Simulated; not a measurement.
# Pb3C6Se6, r2SCAN: a self-consistent calculation at fixed positions

Program: an electronic-structure code (development build), plane waves with its own PAW datasets. The cell is a known structure type with other elements put in, at an estimated volume, with no exact symmetry. It was generated, and needn't be a real material.

## Input

Lengths are in Å, energies in eV and positions fractional. Keys for the starting density, mixing and convergence are left out.

```yaml
crystal:
  lattice:
    - [9.19466636, 0.04280872, 0.05515379]
    - [-4.56025436, 8.23712621, -0.09324376]
    - [0.02434911, -0.03347532, 4.14452611]
  atoms:
    - { symbol: Pb, position: [0.499528, 0.500021, 0.500166] }
    - { symbol: Pb, position: [0.999169, 0.499506, 0.504212] }
    - { symbol: Pb, position: [0.497093, 0.99837, 0.5078] }
    - { symbol: C, position: [0.910566, 0.822827, 0.000112] }
    - { symbol: C, position: [0.084812, 0.910295, 0.003164] }
    - { symbol: C, position: [0.174346, 0.088815, 0.000211] }
    - { symbol: C, position: [0.087258, 0.176934, 0.995804] }
    - { symbol: C, position: [0.912018, 0.090973, 0.995618] }
    - { symbol: C, position: [0.824933, 0.916743, 0.005027] }
    - { symbol: Se, position: [0.795769, 0.595025, 0.99537] }
    - { symbol: Se, position: [0.206856, 0.795756, 0.003504] }
    - { symbol: Se, position: [0.407756, 0.203129, 0.992144] }
    - { symbol: Se, position: [0.206374, 0.412989, 0.009754] }
    - { symbol: Se, position: [0.797631, 0.205429, 0.998339] }
    - { symbol: Se, position: [0.592483, 0.793981, 0.999174] }
kpoints:
  mp_grid: { grid: [3, 2, 4], shift: [0.0, 0.5, 0.0] }
magnetization:
  spin_polarized: false
scf:
  occupations: { method: fermi_dirac }
  lower_state_search: "off"
hamiltonian:
  pseudopotentials: { kind: paw }
  xc: r2scan
basis:
  ecutwfc: 500
```

## Result

- Free energy: -70140.2805 eV per cell, -4676.0187 eV per atom (its zero depends on the PAW datasets)
- Energy extrapolated to zero smearing: -70140.2798 eV per cell
- Valence electrons: 162
- k-points at the start of the run: 12
- Spin: not polarised

Electrons near each atom are the smooth valence density's integral over a sphere (radii in Å: Pb 1.40, C 1.06, Se 1.40). The spheres may overlap, only waves up to 11 Å⁻¹ are summed, and the values aren't ionic charges.

| Atom | Electrons |
|---|---|
| Pb 1 | 11.82 |
| Pb 2 | 11.82 |
| Pb 3 | 11.83 |
| C 4 | 4.50 |
| C 5 | 4.43 |
| C 6 | 4.44 |
| C 7 | 4.48 |
| C 8 | 4.53 |
| C 9 | 4.44 |
| Se 10 | 15.26 |
| Se 11 | 15.23 |
| Se 12 | 15.25 |
| Se 13 | 15.17 |
| Se 14 | 15.32 |
| Se 15 | 15.26 |

Long-wave Fourier components of the smooth valence density, as its integral over the cell times exp(-iG·r), in electrons:

| h k l | d, Å | Re | Im |
|---|---|---|---|
| 0 1 0 | 8.258 | -5.12 | 0.65 |
| 1 0 0 | 8.065 | -4.96 | -0.24 |
| 1 -1 0 | 8.002 | -4.72 | 0.46 |
| 1 1 0 | 4.742 | -19.1 | -0.32 |
| 1 -2 0 | 4.704 | -19.3 | -1.06 |
| 2 -1 0 | 4.597 | -19.2 | 1.21 |
| 0 0 1 | 4.144 | 65.8 | 0.88 |
| 0 2 0 | 4.129 | -1.88 | -0.64 |
| 2 0 0 | 4.032 | -2.17 | 1.45 |
| 2 -2 0 | 4.001 | -1.40 | -0.31 |
| 0 1 -1 | 3.728 | 13.4 | -0.25 |
| 1 -1 1 | 3.707 | 15.3 | 0.04 |
| 1 0 1 | 3.690 | 12.7 | -0.73 |
| 1 0 -1 | 3.682 | 14.9 | 1.00 |

This state isn't known to be the ground state.
